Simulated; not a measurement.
# Au4Pb2P4, r2SCAN: a self-consistent calculation at fixed positions

Program: an electronic-structure code (development build), plane waves with its own PAW datasets. The cell is strained, with displaced atoms. It was generated, and needn't be a real material.

## Input

Lengths are in Å, energies in eV and positions fractional. Keys for the starting density, mixing and convergence are left out.

```yaml
crystal:
  lattice:
    - [3.12269, -0.050752, 0.02454]
    - [1.650507, -5.739358, 0.109518]
    - [-0.085063, 0.191877, -11.062697]
  atoms:
    - { symbol: Au, position: [0.226357, 0.538745, 0.753589] }
    - { symbol: Au, position: [0.786005, 0.432299, 0.237926] }
    - { symbol: Au, position: [0.995625, 0.994581, 0.005316] }
    - { symbol: Au, position: [0.007345, 0.987399, 0.501188] }
    - { symbol: Pb, position: [0.441869, 0.067032, 0.75086] }
    - { symbol: Pb, position: [0.571506, 0.937219, 0.264976] }
    - { symbol: P, position: [0.194625, 0.614453, 0.956717] }
    - { symbol: P, position: [0.773425, 0.376292, 0.445564] }
    - { symbol: P, position: [0.785126, 0.41913, 0.03683] }
    - { symbol: P, position: [0.197627, 0.584119, 0.544103] }
kpoints:
  mp_grid: { grid: [6, 3, 2], shift: [0.0, 0.5, 0.0] }
magnetization:
  spin_polarized: false
scf:
  occupations: { method: fermi_dirac }
  lower_state_search: "off"
hamiltonian:
  pseudopotentials: { kind: paw }
  xc: r2scan
basis:
  ecutwfc: 500
```

## Result

- Free energy: -79533.2328 eV per cell, -7953.3233 eV per atom (its zero depends on the PAW datasets)
- Energy extrapolated to zero smearing: -79533.1830 eV per cell
- Valence electrons: 124
- k-points at the start of the run: 20
- Spin: not polarised

Electrons near each atom are the smooth valence density's integral over a sphere (radii in Å: Au 1.40, Pb 1.40, P 1.39). The spheres may overlap, only waves up to 11 Å⁻¹ are summed, and the values aren't ionic charges.

| Atom | Electrons |
|---|---|
| Au 1 | 18.11 |
| Au 2 | 18.12 |
| Au 3 | 18.03 |
| Au 4 | 18.04 |
| Pb 5 | 12.03 |
| Pb 6 | 12.02 |
| P 7 | 5.43 |
| P 8 | 5.07 |
| P 9 | 5.29 |
| P 10 | 5.01 |

Long-wave Fourier components of the smooth valence density, as its integral over the cell times exp(-iG·r), in electrons:

| h k l | d, Å | Re | Im |
|---|---|---|---|
| 0 0 1 | 11.057 | 0.76 | -0.47 |
| 0 1 0 | 5.709 | 11.0 | -1.33 |
| 0 0 2 | 5.529 | -9.92 | -0.19 |
| 0 1 -1 | 5.145 | 1.41 | 1.09 |
| 0 1 1 | 5.004 | -6.46 | -1.83 |
| 0 1 -2 | 4.041 | 31.8 | 2.42 |
| 0 1 2 | 3.906 | 29.0 | 6.19 |
| 0 0 3 | 3.686 | -1.12 | -1.80 |
| 0 1 -3 | 3.146 | 6.27 | 1.69 |
| 0 1 3 | 3.050 | 3.31 | 1.27 |
| 1 1 0 | 3.035 | 14.6 | 2.39 |
| 1 0 0 | 2.987 | 15.8 | 0.33 |
| 1 1 -1 | 2.945 | 25.0 | 1.03 |
| 1 1 1 | 2.910 | -23.5 | -2.32 |

This state isn't known to be the ground state.
